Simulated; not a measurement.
# Ni5Tb, PBE: a self-consistent calculation at fixed positions

Program: an electronic-structure code (development build), plane waves with its own PAW datasets. The cell is a known structure type with other elements put in, at an estimated volume. It was generated, and needn't be a real material.

## Input

Lengths are in Å, energies in eV and positions fractional. Keys for the starting density, mixing and convergence are left out.

```yaml
crystal:
  lattice:
    - [4.815114, 0.0, 0.0]
    - [-2.407557, 4.170014, 0.0]
    - [0.0, 0.0, 3.915272]
  atoms:
    - { symbol: Ni, position: [0.5, 0.0, 0.5] }
    - { symbol: Ni, position: [0.5, 0.5, 0.5] }
    - { symbol: Ni, position: [0.0, 0.5, 0.5] }
    - { symbol: Tb, position: [0.0, 0.0, 0.0] }
    - { symbol: Ni, position: [0.3333, 0.6667, 0.0] }
    - { symbol: Ni, position: [0.6666, 0.3333, 0.0] }
kpoints:
  mp_grid: { grid: [4, 4, 5], shift: [0.0, 0.0, 0.5] }
magnetization:
  spin_polarized: false
scf:
  occupations: { method: gaussian, width: 0.0293 }
  lower_state_search: "off"
hamiltonian:
  pseudopotentials: { kind: paw }
  xc: pbe
basis:
  ecutwfc: 420
```

## Result

- Free energy: -39138.2593 eV per cell, -6523.0432 eV per atom (its zero depends on the PAW datasets)
- Energy extrapolated to zero smearing: -39138.2494 eV per cell
- Valence electrons: 109
- k-points at the start of the run: 21
- Spin: not polarised

Electrons near each atom are the smooth valence density's integral over a sphere (radii in Å: Ni 1.38, Tb 1.40). The spheres may overlap, only waves up to 11 Å⁻¹ are summed, and the values aren't ionic charges.

| Atom | Electrons |
|---|---|
| Ni 1 | 18.00 |
| Ni 2 | 18.00 |
| Ni 3 | 18.00 |
| Tb 4 | 17.05 |
| Ni 5 | 17.97 |
| Ni 6 | 17.97 |

Long-wave Fourier components of the smooth valence density, as its integral over the cell times exp(-iG·r), in electrons:

| h k l | d, Å | Re | Im |
|---|---|---|---|
| 0 1 0 | 4.170 | -16.5 | 0.00 |
| 1 0 0 | 4.170 | -16.6 | 0.00 |
| 1 -1 0 | 4.170 | -16.6 | 0.00 |
| 0 0 1 | 3.915 | -1.24 | 0.00 |
| 0 1 1 | 2.854 | 11.2 | 0.00 |
| 0 1 -1 | 2.854 | 11.2 | 0.00 |
| 1 0 1 | 2.854 | 11.2 | 0.00 |
| 1 0 -1 | 2.854 | 11.2 | 0.00 |
| 1 -1 1 | 2.854 | 11.2 | 0.00 |
| 1 -1 -1 | 2.854 | 11.2 | 0.00 |
| 1 1 0 | 2.408 | 21.5 | 0.01 |
| 1 -2 0 | 2.408 | 21.5 | 0.01 |
| 2 -1 0 | 2.408 | 21.5 | 0.02 |
| 0 2 0 | 2.085 | 29.6 | 0.00 |

A later search on this cell and these settings reached a state 9.1 meV per atom lower, so the state above isn't the ground state.
